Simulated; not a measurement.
# Fe2Cr4S8, a composed functional: a self-consistent calculation at fixed positions

Program: an electronic-structure code (development build), plane waves with its own PAW datasets. The cell matches entry 9012045 of the Crystallography Open Database, at 0.982 times its volume per atom.

## Input

Lengths are in Å, energies in eV and positions fractional. Keys for the starting density, mixing and convergence are left out.

```yaml
crystal:
  lattice:
    - [0.0, 4.966604, 4.966604]
    - [4.966604, 0.0, 4.966604]
    - [4.966604, 4.966604, 0.0]
  atoms:
    - { symbol: Fe, position: [0.0, 0.0, 0.0] }
    - { symbol: Fe, position: [0.25, 0.25, 0.25] }
    - { symbol: Cr, position: [0.625, 0.625, 0.625] }
    - { symbol: Cr, position: [0.125, 0.625, 0.625] }
    - { symbol: Cr, position: [0.625, 0.625, 0.125] }
    - { symbol: Cr, position: [0.625, 0.125, 0.625] }
    - { symbol: S, position: [0.385, 0.385, 0.385] }
    - { symbol: S, position: [0.405, 0.865, 0.865] }
    - { symbol: S, position: [0.385, 0.385, 0.845] }
    - { symbol: S, position: [0.865, 0.405, 0.865] }
    - { symbol: S, position: [0.845, 0.385, 0.385] }
    - { symbol: S, position: [0.865, 0.865, 0.865] }
    - { symbol: S, position: [0.385, 0.845, 0.385] }
    - { symbol: S, position: [0.865, 0.865, 0.405] }
kpoints:
  mp_grid: { grid: [3, 3, 3], shift: [0.0, 0.0, 0.0] }
magnetization:
  spin_polarized: false
scf:
  occupations: { method: fermi_dirac, width: 0.1055 }
  lower_state_search: "off"
hamiltonian:
  pseudopotentials: { kind: paw }
  xc: { exchange: slater, correlation: none }
basis:
  ecutwfc: 420
```

## Result

- Free energy: -28479.9006 eV per cell, -2034.2786 eV per atom (its zero depends on the PAW datasets)
- Energy extrapolated to zero smearing: -28479.4141 eV per cell
- Valence electrons: 136
- k-points at the start of the run: 4
- Spin: not polarised

Electrons near each atom are the smooth valence density's integral over a sphere (radii in Å: Fe 1.40, Cr 1.40, S 1.32). The spheres may overlap, only waves up to 11 Å⁻¹ are summed, and the values aren't ionic charges.

| Atom | Electrons |
|---|---|
| Fe 1 | 15.62 |
| Fe 2 | 15.62 |
| Cr 3 | 13.55 |
| Cr 4 | 13.55 |
| Cr 5 | 13.55 |
| Cr 6 | 13.55 |
| S 7 | 5.38 |
| S 8 | 5.38 |
| S 9 | 5.38 |
| S 10 | 5.38 |
| S 11 | 5.38 |
| S 12 | 5.38 |
| S 13 | 5.38 |
| S 14 | 5.38 |

Long-wave Fourier components of the smooth valence density, as its integral over the cell times exp(-iG·r), in electrons:

| h k l | d, Å | Re | Im |
|---|---|---|---|
| 0 0 1 | 5.735 | -5.50 | 5.50 |
| 0 1 0 | 5.735 | -5.50 | 5.50 |
| 1 0 0 | 5.735 | -5.50 | 5.50 |
| 1 1 1 | 5.735 | -5.50 | -5.50 |
| 0 1 -1 | 3.512 | 24.9 | 0.00 |
| 1 0 -1 | 3.512 | 24.9 | 0.00 |
| 1 1 2 | 3.512 | 24.9 | 0.00 |
| 1 2 1 | 3.512 | 24.9 | 0.00 |
| 1 -1 0 | 3.512 | 24.9 | 0.00 |
| 2 1 1 | 3.512 | 24.9 | 0.00 |
| 0 1 2 | 2.995 | 24.1 | 24.1 |
| 0 2 1 | 2.995 | 24.1 | 24.1 |
| 1 0 2 | 2.995 | 24.1 | 24.1 |
| 1 1 -1 | 2.995 | 24.1 | -24.1 |

This state isn't known to be the ground state.
